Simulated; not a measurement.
# Pb4Mg4Ba2, a composed functional: a self-consistent calculation at fixed positions

Program: an electronic-structure code (development build), plane waves with its own PAW datasets. The cell is a slab in vacuum. It was generated, and needn't be a real material.

## Input

Lengths are in Å, energies in eV and positions fractional. Keys for the starting density, mixing and convergence are left out.

```yaml
crystal:
  lattice:
    - [12.322818, 0.0, 0.0]
    - [-0.092565, -5.107822, 0.0]
    - [0.0, 0.0, 20.0038914]
  atoms:
    - { symbol: Pb, position: [0.830776, 0.480671, 0.43400346] }
    - { symbol: Pb, position: [0.133265, 0.979622, 0.55258827] }
    - { symbol: Mg, position: [0.967039, 0.997443, 0.42491732] }
    - { symbol: Mg, position: [0.984434, 0.548417, 0.54555175] }
    - { symbol: Mg, position: [0.630363, 0.483896, 0.45454047] }
    - { symbol: Mg, position: [0.336044, 0.03263, 0.57156562] }
    - { symbol: Ba, position: [0.268737, 0.545539, 0.43346459] }
    - { symbol: Ba, position: [0.740209, 0.930867, 0.57508268] }
    - { symbol: Pb, position: [0.498515, 0.002528, 0.4442451] }
    - { symbol: Pb, position: [0.523227, 0.525734, 0.56802932] }
kpoints:
  mp_grid: { grid: [2, 4, 1], shift: [0.5, 0.5, 0.0] }
magnetization:
  spin_polarized: false
scf:
  occupations: { method: gaussian, width: 0.018 }
  lower_state_search: "off"
hamiltonian:
  pseudopotentials: { kind: paw }
  xc: { exchange: pbe, correlation: vwn5 }
efield:
  axis: 3
  dipole_correction: true
basis:
  ecutwfc: 420
```

## Result

- Free energy: -67790.8580 eV per cell, -6779.0858 eV per atom (its zero depends on the PAW datasets)
- Energy extrapolated to zero smearing: -67790.8572 eV per cell
- Valence electrons: 116
- k-points at the start of the run: 4
- Spin: not polarised

Electrons near each atom are the smooth valence density's integral over a sphere (radii in Å: Pb 1.40, Mg 1.40, Ba 1.40). The spheres may overlap, only waves up to 11 Å⁻¹ are summed, and the values aren't ionic charges.

| Atom | Electrons |
|---|---|
| Pb 1 | 12.19 |
| Pb 2 | 12.17 |
| Mg 3 | 8.74 |
| Mg 4 | 8.82 |
| Mg 5 | 9.12 |
| Mg 6 | 8.88 |
| Ba 7 | 7.33 |
| Ba 8 | 7.35 |
| Pb 9 | 12.07 |
| Pb 10 | 12.11 |

Long-wave Fourier components of the smooth valence density, as its integral over the cell times exp(-iG·r), in electrons:

| h k l | d, Å | Re | Im |
|---|---|---|---|
| 0 0 1 | 20.004 | -105 | 0.18 |
| 1 0 0 | 12.321 | -5.22 | 5.36 |
| 1 0 1 | 10.491 | 10.6 | -7.02 |
| 1 0 -1 | 10.491 | -1.26 | -2.47 |
| 0 0 2 | 10.002 | 76.9 | -0.19 |
| 1 0 2 | 7.765 | -14.2 | 6.10 |
| 1 0 -2 | 7.765 | 7.97 | 0.20 |
| 0 0 3 | 6.668 | -39.3 | -0.02 |
| 2 0 0 | 6.160 | 13.6 | 0.12 |
| 2 0 1 | 5.888 | -7.17 | 0.26 |
| 2 0 -1 | 5.888 | -18.7 | 1.14 |
| 1 0 3 | 5.864 | 16.0 | -2.40 |
| 1 0 -3 | 5.864 | -13.7 | -0.08 |
| 2 0 2 | 5.245 | 1.23 | -2.25 |

This state isn't known to be the ground state.
